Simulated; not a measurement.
# Cu4PAs2, LDA +U: a self-consistent calculation at fixed positions

Program: an electronic-structure code (development build), plane waves with its own PAW datasets. The cell is a known structure type with other elements put in, at an estimated volume. It was generated, and needn't be a real material.

## Input

Lengths are in Å, energies in eV and positions fractional. Keys for the starting density, mixing and convergence are left out.

```yaml
crystal:
  lattice:
    - [4.008582, 0.0, 0.0]
    - [-2.004291, 3.471539, 0.0]
    - [-2.004291, 1.15718, 7.396183]
  atoms:
    - { symbol: Cu, position: [0.4378, 0.5622, 0.3134] }
    - { symbol: Cu, position: [0.5622, 0.4378, 0.6866] }
    - { symbol: Cu, position: [0.1435, 0.8565, 0.4305] }
    - { symbol: Cu, position: [0.8565, 0.1435, 0.5695] }
    - { symbol: P, position: [0.0, 0.0, 0.0] }
    - { symbol: As, position: [0.2493, 0.7507, 0.7479] }
    - { symbol: As, position: [0.7507, 0.2493, 0.2521] }
kpoints:
  mp_grid: { grid: [5, 5, 3], shift: [0.5, 0.5, 0.5] }
magnetization:
  spin_polarized: false
scf:
  occupations: { method: fermi_dirac }
  lower_state_search: "off"
hamiltonian:
  pseudopotentials: { kind: paw }
  xc: lda
  hubbard:
    projectors: all-electron-ortho-atomic
    sites: [{ species: Cu, l: d, u_eff: 1.71 }]
basis:
  ecutwfc: 420
```

## Result

- Free energy: -36493.0491 eV per cell, -5213.2927 eV per atom (its zero depends on the PAW datasets)
- Energy extrapolated to zero smearing: -36492.9971 eV per cell
- Valence electrons: 111
- k-points at the start of the run: 24
- Spin: not polarised

Electrons near each atom are the smooth valence density's integral over a sphere (radii in Å: Cu 1.40, P 1.39, As 1.40). The spheres may overlap, only waves up to 11 Å⁻¹ are summed, and the values aren't ionic charges.

| Atom | Electrons |
|---|---|
| Cu 1 | 18.93 |
| Cu 2 | 18.93 |
| Cu 3 | 18.95 |
| Cu 4 | 18.95 |
| P 5 | 3.85 |
| As 6 | 14.26 |
| As 7 | 14.26 |

Eigenvalues of the Hubbard occupation matrices (for one spin):

- Cu 1 3d: 0.96 0.96 0.98 0.99 0.99
- Cu 2 3d: 0.96 0.96 0.98 0.99 0.99
- Cu 3 3d: 0.97 0.98 0.98 0.98 0.98
- Cu 4 3d: 0.97 0.98 0.98 0.98 0.98

Long-wave Fourier components of the smooth valence density, as its integral over the cell times exp(-iG·r), in electrons:

| h k l | d, Å | Re | Im |
|---|---|---|---|
| 0 0 1 | 7.396 | -42.9 | 0.00 |
| 0 0 2 | 3.698 | -21.8 | 0.00 |
| 1 0 0 | 3.430 | -7.12 | 0.00 |
| 1 -1 -1 | 3.430 | -7.12 | 0.00 |
| 0 1 0 | 3.430 | -7.12 | 0.00 |
| 1 -1 0 | 3.313 | -4.73 | 0.00 |
| 0 1 1 | 3.313 | -4.73 | 0.00 |
| 1 0 -1 | 3.313 | -4.73 | 0.00 |
| 0 1 -1 | 2.943 | -4.18 | 0.00 |
| 1 0 1 | 2.943 | -4.18 | 0.00 |
| 1 -1 -2 | 2.943 | -4.18 | 0.00 |
| 1 -1 1 | 2.734 | 6.50 | 0.00 |
| 0 1 2 | 2.734 | 6.49 | 0.00 |
| 1 0 -2 | 2.734 | 6.49 | 0.00 |

This state isn't known to be the ground state.
